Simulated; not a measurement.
# PtCu2, PBE: a self-consistent calculation at fixed positions

Program: an electronic-structure code (development build), plane waves with its own PAW datasets. The cell is a known structure type with other elements put in, at an estimated volume. It was generated, and needn't be a real material.

## Input

Lengths are in Å, energies in eV and positions fractional. Keys for the starting density, mixing and convergence are left out.

```yaml
crystal:
  lattice:
    - [1.5949387, 2.76251295, 0.0]
    - [-1.5949387, 2.76251295, 0.0]
    - [0.0, 0.0, 4.52643351]
  atoms:
    - { symbol: Pt, position: [0.0, 0.0, 0.0] }
    - { symbol: Cu, position: [0.3333, 0.3334, 0.25], spin: 1, spin_axis: [1.0, 0.0, 0.0] }
    - { symbol: Cu, position: [0.6667, 0.6666, 0.75], spin: 1, spin_axis: [1.0, 0.0, 0.0] }
kpoints:
  mp_grid: { grid: [6, 6, 4], shift: [0.0, 0.0, 0.0] }
magnetization:
  noncollinear: true
  spin_orbit: false
  spin_spiral: { q: [0.0, 0.0, 0.0] }
scf:
  occupations: { method: fermi_dirac, width: 0.0107 }
hamiltonian:
  pseudopotentials: { kind: paw }
  xc: pbe
basis:
  ecutwfc: 420
```

## Result

- Free energy: -25767.9082 eV per cell, -8589.3027 eV per atom (its zero depends on the PAW datasets)
- Energy extrapolated to zero smearing: -25767.9077 eV per cell
- Valence electrons: 56
- k-points at the start of the run: 47
- Spin: spinor wavefunctions, with every site's spin moment under 0.01 μB

Electrons near each atom are the smooth valence density's integral over a sphere (radii in Å: Pt 1.40, Cu 1.40). The spheres may overlap, only waves up to 11 Å⁻¹ are summed, and the values aren't ionic charges.

| Atom | Electrons |
|---|---|
| Pt 1 | 18.10 |
| Cu 2 | 19.74 |
| Cu 3 | 19.74 |

Long-wave Fourier components of the smooth valence density, as its integral over the cell times exp(-iG·r), in electrons:

| h k l | d, Å | Re | Im |
|---|---|---|---|
| 0 0 1 | 4.526 | 14.3 | 0.00 |
| 0 1 0 | 2.763 | -3.95 | 0.00 |
| 1 0 0 | 2.763 | -3.94 | 0.00 |
| 1 1 0 | 2.763 | -3.94 | 0.00 |
| 0 1 1 | 2.358 | -13.9 | 0.00 |
| 0 1 -1 | 2.358 | 30.3 | 0.00 |
| 1 0 1 | 2.358 | -13.9 | 0.00 |
| 1 0 -1 | 2.358 | 30.3 | 0.00 |
| 1 1 1 | 2.358 | 30.3 | 0.00 |
| 1 1 -1 | 2.358 | -13.9 | 0.00 |
| 0 0 2 | 2.263 | -17.1 | 0.00 |
| 0 1 2 | 1.751 | 15.0 | 0.00 |
| 0 1 -2 | 1.751 | 15.1 | 0.00 |
| 1 0 2 | 1.751 | 15.0 | 0.00 |

This state isn't known to be the ground state.
